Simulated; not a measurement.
# Rh3P2, a composed functional: a self-consistent calculation at fixed positions

Program: an electronic-structure code (development build), plane waves with its own PAW datasets. The cell is a crystal's, with a point defect. It was generated, and needn't be a real material.

## Input

Lengths are in Å, energies in eV and positions fractional. Keys for the starting density, mixing and convergence are left out.

```yaml
crystal:
  lattice:
    - [-2.79886, 0.07821, 2.611297]
    - [2.713347, -0.027052, 2.525784]
    - [-0.105262, 5.415082, 0.051158]
  atoms:
    - { symbol: Rh, position: [0.967594, 0.503859, 0.249875] }
    - { symbol: Rh, position: [0.977955, 0.496813, 0.739016] }
    - { symbol: Rh, position: [0.502349, 0.975308, 0.259404] }
    - { symbol: P, position: [0.075467, 0.96145, 0.997724] }
    - { symbol: P, position: [0.470169, 0.522151, 0.483862] }
kpoints:
  mp_grid: { grid: [5, 5, 4], shift: [0.0, 0.5, 0.0] }
magnetization:
  spin_polarized: false
scf:
  occupations: { method: fermi_dirac, width: 0.0172 }
  lower_state_search: "off"
hamiltonian:
  pseudopotentials: { kind: paw }
  xc: { exchange: { pbe: 0.8, rpbe: 0.2 }, correlation: vwn5 }
basis:
  ecutwfc: 420
```

## Result

- Free energy: -20910.5642 eV per cell, -4182.1128 eV per atom (its zero depends on the PAW datasets)
- Energy extrapolated to zero smearing: -20910.5637 eV per cell
- Valence electrons: 61
- k-points at the start of the run: 51
- Spin: not polarised

Electrons near each atom are the smooth valence density's integral over a sphere (radii in Å: Rh 1.40, P 1.39). The spheres may overlap, only waves up to 11 Å⁻¹ are summed, and the values aren't ionic charges.

| Atom | Electrons |
|---|---|
| Rh 1 | 16.99 |
| Rh 2 | 16.57 |
| Rh 3 | 17.00 |
| P 4 | 5.43 |
| P 5 | 5.76 |

Long-wave Fourier components of the smooth valence density, as the integral over the cell of the density times exp(-iG·r), in electrons:

| h k l | d, Å | Re | Im |
|---|---|---|---|
| 0 0 1 | 5.411 | -1.85 | -14.9 |
| 1 0 0 | 3.816 | 12.0 | 2.75 |
| 0 1 0 | 3.698 | -12.6 | 3.02 |
| 1 0 1 | 3.179 | 4.53 | 10.9 |
| 0 1 -1 | 3.071 | 1.54 | 10.7 |
| 1 0 -1 | 3.061 | 2.53 | -11.8 |
| 0 1 1 | 3.036 | 5.85 | -10.4 |
| 1 -1 0 | 2.753 | -26.9 | -2.26 |
| 0 0 2 | 2.706 | -26.5 | 0.13 |
| 1 1 0 | 2.567 | -25.1 | -4.61 |
| 1 -1 1 | 2.493 | 1.47 | 7.56 |
| 1 -1 -1 | 2.417 | 0.36 | -9.25 |
| 1 1 1 | 2.336 | -0.41 | 8.07 |
| 1 1 -1 | 2.303 | 2.42 | -8.00 |

This state isn't known to be the ground state.
